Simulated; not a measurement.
# Pd5I2Be, BLYP: a self-consistent calculation at fixed positions

Program: an electronic-structure code (development build), plane waves with its own PAW datasets. The cell is a known structure type with other elements put in, then strained and with its atoms displaced. It was generated, and needn't be a real material.

## Input

Lengths are in Å, energies in eV and positions fractional. Keys for the starting density, mixing and convergence are left out.

```yaml
crystal:
  lattice:
    - [0.043658, 4.06582, 0.050806]
    - [3.992308, 0.043658, -0.028806]
    - [2.087506, 1.932119, -9.661069]
  atoms:
    - { symbol: Pd, position: [0.053618, 0.046277, 0.98655] }
    - { symbol: I, position: [0.117186, 0.235857, 0.63165] }
    - { symbol: I, position: [0.732776, 0.801467, 0.366704] }
    - { symbol: Pd, position: [0.48887, 0.113859, 0.810093] }
    - { symbol: Pd, position: [0.08488, 0.548003, 0.829505] }
    - { symbol: Pd, position: [0.413134, 0.898813, 0.189013] }
    - { symbol: Pd, position: [0.876305, 0.477573, 0.184366] }
    - { symbol: Be, position: [0.510017, 0.558847, 0.987206] }
kpoints:
  mp_grid: { grid: [5, 5, 2], shift: [0.0, 0.0, 0.5] }
magnetization:
  spin_polarized: false
scf:
  occupations: { method: fermi_dirac }
  lower_state_search: "off"
hamiltonian:
  pseudopotentials: { kind: paw }
  xc: blyp
basis:
  ecutwfc: 420
```

## Result

- Free energy: -50089.0570 eV per cell, -6261.1321 eV per atom (its zero depends on the PAW datasets)
- Energy extrapolated to zero smearing: -50088.9593 eV per cell
- Valence electrons: 126
- k-points at the start of the run: 25
- Spin: not polarised

Electrons near each atom are the smooth valence density's integral over a sphere (radii in Å: Pd 1.40, I 1.40, Be 1.31). The spheres may overlap, only waves up to 11 Å⁻¹ are summed, and the values aren't ionic charges.

| Atom | Electrons |
|---|---|
| Pd 1 | 17.75 |
| I 2 | 15.23 |
| I 3 | 15.33 |
| Pd 4 | 17.73 |
| Pd 5 | 17.72 |
| Pd 6 | 17.52 |
| Pd 7 | 17.46 |
| Be 8 | 1.58 |

Long-wave Fourier components of the smooth valence density, as its integral over the cell times exp(-iG·r), in electrons:

| h k l | d, Å | Re | Im |
|---|---|---|---|
| 0 0 1 | 9.669 | 25.2 | 0.84 |
| 0 0 2 | 4.835 | -26.7 | 4.15 |
| 1 0 0 | 3.998 | 16.1 | -6.11 |
| 1 0 1 | 3.957 | 31.8 | -1.34 |
| 0 1 1 | 3.920 | 33.7 | -2.89 |
| 0 1 0 | 3.897 | 11.9 | -2.85 |
| 1 0 -1 | 3.478 | -16.3 | -16.6 |
| 0 1 2 | 3.416 | -2.74 | -0.74 |
| 1 0 2 | 3.399 | 5.98 | -7.91 |
| 0 1 -1 | 3.371 | -21.0 | -1.47 |
| 0 0 3 | 3.223 | -16.7 | 6.51 |
| 1 1 1 | 2.879 | -15.2 | -5.13 |
| 1 0 -2 | 2.838 | 22.1 | 3.60 |
| 1 -1 0 | 2.817 | -11.4 | -0.78 |

This state isn't known to be the ground state.
